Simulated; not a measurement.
# Cr4As4, a composed functional: a self-consistent calculation at fixed positions

Program: an electronic-structure code (development build), plane waves with its own PAW datasets. The cell is strained, with displaced atoms. It was generated, and needn't be a real material.

## Input

Lengths are in Å, energies in eV and positions fractional. Keys for the starting density, mixing and convergence are left out.

```yaml
crystal:
  lattice:
    - [6.378083, 0.00049, 0.004794]
    - [0.000452, 5.84439, -0.025528]
    - [0.002686, -0.015501, 3.558394]
  atoms:
    - { symbol: Cr, position: [0.210716, 0.989148, 0.258772] }
    - { symbol: Cr, position: [0.7937, 0.995008, 0.741819] }
    - { symbol: Cr, position: [0.691203, 0.495603, 0.758998] }
    - { symbol: Cr, position: [0.302099, 0.527072, 0.272753] }
    - { symbol: As, position: [0.591007, 0.199389, 0.288502] }
    - { symbol: As, position: [0.423438, 0.798452, 0.7261] }
    - { symbol: As, position: [0.090233, 0.304716, 0.754283] }
    - { symbol: As, position: [0.921784, 0.673399, 0.282868] }
kpoints:
  mp_grid: { grid: [3, 3, 5], shift: [0.0, 0.5, 0.5] }
magnetization:
  spin_polarized: false
scf:
  occupations: { method: cold, width: 0.1048 }
  lower_state_search: "off"
hamiltonian:
  pseudopotentials: { kind: paw }
  xc: { exchange: pbe, correlation: pbe }
basis:
  ecutwfc: 420
```

## Result

- Free energy: -32934.7589 eV per cell, -4116.8449 eV per atom (its zero depends on the PAW datasets)
- Energy extrapolated to zero smearing: -32934.7574 eV per cell
- Valence electrons: 116
- k-points at the start of the run: 23
- Spin: not polarised

Electrons near each atom are the smooth valence density's integral over a sphere (radii in Å: Cr 1.40, As 1.40). The spheres may overlap, only waves up to 11 Å⁻¹ are summed, and the values aren't ionic charges.

| Atom | Electrons |
|---|---|
| Cr 1 | 13.31 |
| Cr 2 | 13.31 |
| Cr 3 | 13.42 |
| Cr 4 | 13.44 |
| As 5 | 14.22 |
| As 6 | 14.35 |
| As 7 | 14.10 |
| As 8 | 14.17 |

Long-wave Fourier components of the smooth valence density, as the integral over the cell of the density times exp(-iG·r), in electrons:

| h k l | d, Å | Re | Im |
|---|---|---|---|
| 1 0 0 | 6.378 | -2.16 | -0.09 |
| 0 1 0 | 5.844 | -2.34 | 2.33 |
| 1 1 0 | 4.309 | 1.65 | -1.08 |
| 1 -1 0 | 4.309 | -4.19 | 0.81 |
| 0 0 1 | 3.558 | -8.36 | 0.53 |
| 2 0 0 | 3.189 | -11.4 | -1.87 |
| 1 0 1 | 3.109 | -14.3 | -0.92 |
| 1 0 -1 | 3.105 | 17.9 | 1.06 |
| 0 1 -1 | 3.051 | -2.19 | -2.45 |
| 0 1 1 | 3.028 | 1.08 | -0.63 |
| 0 2 0 | 2.922 | 6.73 | -2.83 |
| 2 1 0 | 2.800 | -34.6 | 0.50 |
| 2 -1 0 | 2.799 | 29.0 | -0.58 |
| 1 -1 1 | 2.754 | -28.4 | 6.16 |

This state isn't known to be the ground state. Spin polarisation was switched off, and a magnetic state may lie much lower.
